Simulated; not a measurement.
# DyO6C3H3Cr, PBE: a self-consistent calculation at fixed positions

Program: an electronic-structure code (development build), plane waves with its own PAW datasets. The cell is a crystal's, with a point defect. It was generated, and needn't be a real material.

## Input

Lengths are in Å, energies in eV and positions fractional. Keys for the starting density, mixing and convergence are left out.

```yaml
crystal:
  lattice:
    - [5.512298, 3.154018, 0.990286]
    - [-5.493714, 2.854038, 1.599646]
    - [-0.231913, -0.104923, 4.123628]
  atoms:
    - { symbol: Dy, position: [0.011879, 0.995629, 0.082651], spin: 5.0 }
    - { symbol: O, position: [0.392845, 0.390505, 0.788677] }
    - { symbol: O, position: [0.605673, 0.995263, 0.194395] }
    - { symbol: O, position: [0.994473, 0.597789, 0.1814] }
    - { symbol: O, position: [0.738467, 0.742622, 0.729026] }
    - { symbol: O, position: [0.252758, 0.006241, 0.476045] }
    - { symbol: O, position: [0.994145, 0.251262, 0.478427] }
    - { symbol: C, position: [0.543754, 0.551381, 0.912342] }
    - { symbol: C, position: [0.45892, 0.989776, 0.468747] }
    - { symbol: C, position: [0.00058, 0.463052, 0.457292] }
    - { symbol: H, position: [0.487486, 0.490323, 0.202352] }
    - { symbol: H, position: [0.51928, 0.998758, 0.689818] }
    - { symbol: H, position: [0.00305, 0.520927, 0.685679] }
    - { symbol: Cr, position: [0.770268, 0.372956, 0.041356], spin: -3.0 }
kpoints:
  mp_grid: { grid: [4, 4, 5], shift: [0.5, 0.5, 0.5] }
magnetization:
  spin_polarized: true
scf:
  occupations: { method: fermi_dirac }
hamiltonian:
  pseudopotentials: { kind: paw }
  xc: pbe
total_charge: 1
basis:
  ecutwfc: 420
```

## Result

- Free energy: -18194.5300 eV per cell, -1299.6093 eV per atom (its zero depends on the PAW datasets)
- Energy extrapolated to zero smearing: -18194.4025 eV per cell
- Valence electrons: 84
- k-points at the start of the run: 40
- Spin: collinear
- Total spin moment of the cell: about 0.3 μB

Electrons near each atom are the smooth valence density's integral over a sphere (radii in Å: Dy 1.40, O 0.95, C 1.06, H 0.66, Cr 1.40). The spheres may overlap, only waves up to 11 Å⁻¹ are summed, and the values aren't ionic charges. The spin moments are the program's own, from other spheres that don't overlap.

| Atom | Electrons | Spin moment, μB |
|---|---|---|
| Dy 1 | 17.60 | 4.61 |
| O 2 | 5.87 | -0.04 |
| O 3 | 5.80 | 0.01 |
| O 4 | 6.13 | -0.01 |
| O 5 | 6.03 | -0.01 |
| O 6 | 5.77 | -0.07 |
| O 7 | 5.85 | -0.07 |
| C 8 | 5.67 | 0.00 |
| C 9 | 4.80 | -0.01 |
| C 10 | 5.49 | -0.03 |
| H 11 | 0.84 | 0.00 |
| H 12 | 0.95 | 0.00 |
| H 13 | 0.92 | 0.00 |
| Cr 14 | 13.95 | -2.48 |

Long-wave Fourier components of the smooth valence density, as its integral over the cell times exp(-iG·r), in electrons:

| h k l | d, Å | Re | Im |
|---|---|---|---|
| 1 -1 0 | 5.472 | 5.51 | -8.36 |
| 1 0 0 | 5.425 | 16.1 | 11.0 |
| 0 1 0 | 5.193 | 6.45 | -7.97 |
| 0 1 1 | 3.842 | -5.15 | -12.4 |
| 0 0 1 | 3.807 | 14.1 | -9.86 |
| 1 0 1 | 3.617 | 8.19 | 1.01 |
| 1 -1 -1 | 3.322 | 11.0 | -18.8 |
| 2 -1 0 | 3.200 | 2.94 | -10.2 |
| 1 -2 0 | 3.057 | 9.31 | -3.86 |
| 1 1 0 | 3.033 | 4.56 | -9.97 |
| 1 1 1 | 2.977 | 18.5 | -0.40 |
| 1 -1 1 | 2.959 | 6.02 | 4.13 |
| 1 -2 -1 | 2.819 | 14.1 | 15.6 |
| 1 0 -1 | 2.778 | 3.62 | 23.9 |

This state isn't known to be the ground state. An open f shell has many self-consistent states, and a run often ends in a higher one.
